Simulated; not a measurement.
# Zr2Sn2P8, a composed functional: a self-consistent calculation at fixed positions

Program: an electronic-structure code (development build), plane waves with its own PAW datasets. The cell is a known structure type with other elements put in, then strained and with its atoms displaced. It was generated, and needn't be a real material.

## Input

Lengths are in Å, energies in eV and positions fractional. Keys for the starting density, mixing and convergence are left out.

```yaml
crystal:
  lattice:
    - [3.50531, -0.009892, -0.032442]
    - [1.772454, -6.959197, -0.058896]
    - [0.089642, -0.058914, -9.839226]
  atoms:
    - { symbol: Zr, position: [0.36019, 0.308425, 0.213603] }
    - { symbol: Zr, position: [0.682291, 0.70207, 0.713811] }
    - { symbol: Sn, position: [0.264524, 0.530394, 0.024316] }
    - { symbol: Sn, position: [0.749781, 0.436027, 0.529052] }
    - { symbol: P, position: [0.009658, 0.030824, 0.267708] }
    - { symbol: P, position: [0.0261, 0.949102, 0.755324] }
    - { symbol: P, position: [0.91424, 0.209964, 0.021604] }
    - { symbol: P, position: [0.052403, 0.814974, 0.543141] }
    - { symbol: P, position: [0.663272, 0.584392, 0.286084] }
    - { symbol: P, position: [0.309252, 0.401947, 0.80632] }
    - { symbol: P, position: [0.356376, 0.225726, 0.491438] }
    - { symbol: P, position: [0.653747, 0.774776, 0.988176] }
kpoints:
  mp_grid: { grid: [5, 3, 2], shift: [0.0, 0.5, 0.0] }
magnetization:
  spin_polarized: false
scf:
  occupations: { method: fermi_dirac, width: 0.0787 }
  lower_state_search: "off"
hamiltonian:
  pseudopotentials: { kind: paw }
  xc: { exchange: b88, correlation: pbe }
basis:
  ecutwfc: 420
```

## Result

- Free energy: -26549.4227 eV per cell, -2212.4519 eV per atom (its zero depends on the PAW datasets)
- Energy extrapolated to zero smearing: -26549.3291 eV per cell
- Valence electrons: 92
- k-points at the start of the run: 16
- Spin: not polarised

Electrons near each atom are the smooth valence density's integral over a sphere (radii in Å: Zr 1.40, Sn 1.40, P 1.39). The spheres may overlap, only waves up to 11 Å⁻¹ are summed, and the values aren't ionic charges.

| Atom | Electrons |
|---|---|
| Zr 1 | 10.45 |
| Zr 2 | 10.50 |
| Sn 3 | 12.80 |
| Sn 4 | 12.67 |
| P 5 | 4.15 |
| P 6 | 4.52 |
| P 7 | 4.32 |
| P 8 | 4.55 |
| P 9 | 4.33 |
| P 10 | 4.41 |
| P 11 | 4.66 |
| P 12 | 4.42 |

Long-wave Fourier components of the smooth valence density, as its integral over the cell times exp(-iG·r), in electrons:

| h k l | d, Å | Re | Im |
|---|---|---|---|
| 0 0 1 | 9.837 | 0.40 | 0.94 |
| 0 1 0 | 6.954 | -25.3 | -2.26 |
| 0 1 1 | 5.711 | -18.4 | 2.88 |
| 0 1 -1 | 5.646 | 14.3 | 1.11 |
| 0 0 2 | 4.919 | 5.32 | -12.3 |
| 0 1 2 | 4.039 | -12.1 | 3.27 |
| 0 1 -2 | 3.993 | -12.5 | -8.95 |
| 0 2 0 | 3.477 | 1.64 | 5.23 |
| 1 1 0 | 3.403 | 0.34 | 1.84 |
| 1 0 0 | 3.394 | -4.36 | 0.79 |
| 0 2 1 | 3.291 | 1.73 | -9.00 |
| 0 0 3 | 3.279 | 0.72 | 1.98 |
| 0 2 -1 | 3.266 | 1.58 | -6.08 |
| 1 1 1 | 3.237 | 6.42 | 13.1 |

This state isn't known to be the ground state.
